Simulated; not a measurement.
# Lu2Co4, r2SCAN: a self-consistent calculation at fixed positions

Program: an electronic-structure code (development build), plane waves with its own PAW datasets. The cell is strained, with displaced atoms. It was generated, and needn't be a real material.

## Input

Lengths are in Å, energies in eV and positions fractional. Keys for the starting density, mixing and convergence are left out.

```yaml
crystal:
  lattice:
    - [-0.026976, 3.573951, 3.627937]
    - [3.585094, -0.02531, 3.62627]
    - [3.561882, 3.549072, -0.002097]
  atoms:
    - { symbol: Lu, position: [0.99365, 0.006109, 0.003245] }
    - { symbol: Lu, position: [0.24586, 0.257621, 0.248899] }
    - { symbol: Co, position: [0.627773, 0.633103, 0.624238] }
    - { symbol: Co, position: [0.123415, 0.618628, 0.627573] }
    - { symbol: Co, position: [0.639682, 0.611269, 0.145243] }
    - { symbol: Co, position: [0.623137, 0.122593, 0.623942] }
kpoints:
  mp_grid: { grid: [4, 4, 4], shift: [0.5, 0.5, 0.0] }
magnetization:
  spin_polarized: false
scf:
  occupations: { method: fermi_dirac }
  lower_state_search: "off"
hamiltonian:
  pseudopotentials: { kind: paw }
  xc: r2scan
basis:
  ecutwfc: 500
```

## Result

- Free energy: -50013.5319 eV per cell, -8335.5886 eV per atom (its zero depends on the PAW datasets)
- Energy extrapolated to zero smearing: -50013.3825 eV per cell
- Valence electrons: 118
- k-points at the start of the run: 32
- Spin: not polarised

Electrons near each atom are the smooth valence density's integral over a sphere (radii in Å: Lu 1.40, Co 1.39). The spheres may overlap, only waves up to 11 Å⁻¹ are summed, and the values aren't ionic charges.

| Atom | Electrons |
|---|---|
| Lu 1 | 23.00 |
| Lu 2 | 23.01 |
| Co 3 | 16.78 |
| Co 4 | 16.77 |
| Co 5 | 16.79 |
| Co 6 | 16.77 |

Long-wave Fourier components of the smooth valence density, as the integral over the cell of the density times exp(-iG·r), in electrons:

| h k l | d, Å | Re | Im |
|---|---|---|---|
| 1 0 0 | 4.173 | 1.35 | 2.19 |
| 0 1 0 | 4.171 | -1.86 | -1.11 |
| 0 0 1 | 4.135 | -1.52 | -1.24 |
| 1 1 1 | 4.131 | 0.02 | -0.61 |
| 1 1 0 | 3.628 | -2.09 | 0.46 |
| 0 1 1 | 3.587 | -0.06 | -0.33 |
| 1 0 1 | 3.574 | 3.16 | -0.58 |
| 1 0 -1 | 2.552 | 30.8 | 0.33 |
| 1 -1 0 | 2.550 | 30.6 | 1.08 |
| 1 2 1 | 2.549 | 30.8 | -0.79 |
| 0 1 -1 | 2.546 | 31.0 | -3.65 |
| 2 1 1 | 2.546 | 30.5 | -1.13 |
| 1 1 2 | 2.514 | 30.9 | 3.54 |
| 2 1 0 | 2.186 | 29.3 | 27.5 |

This state isn't known to be the ground state. Spin polarisation was switched off, and a magnetic state may lie much lower.
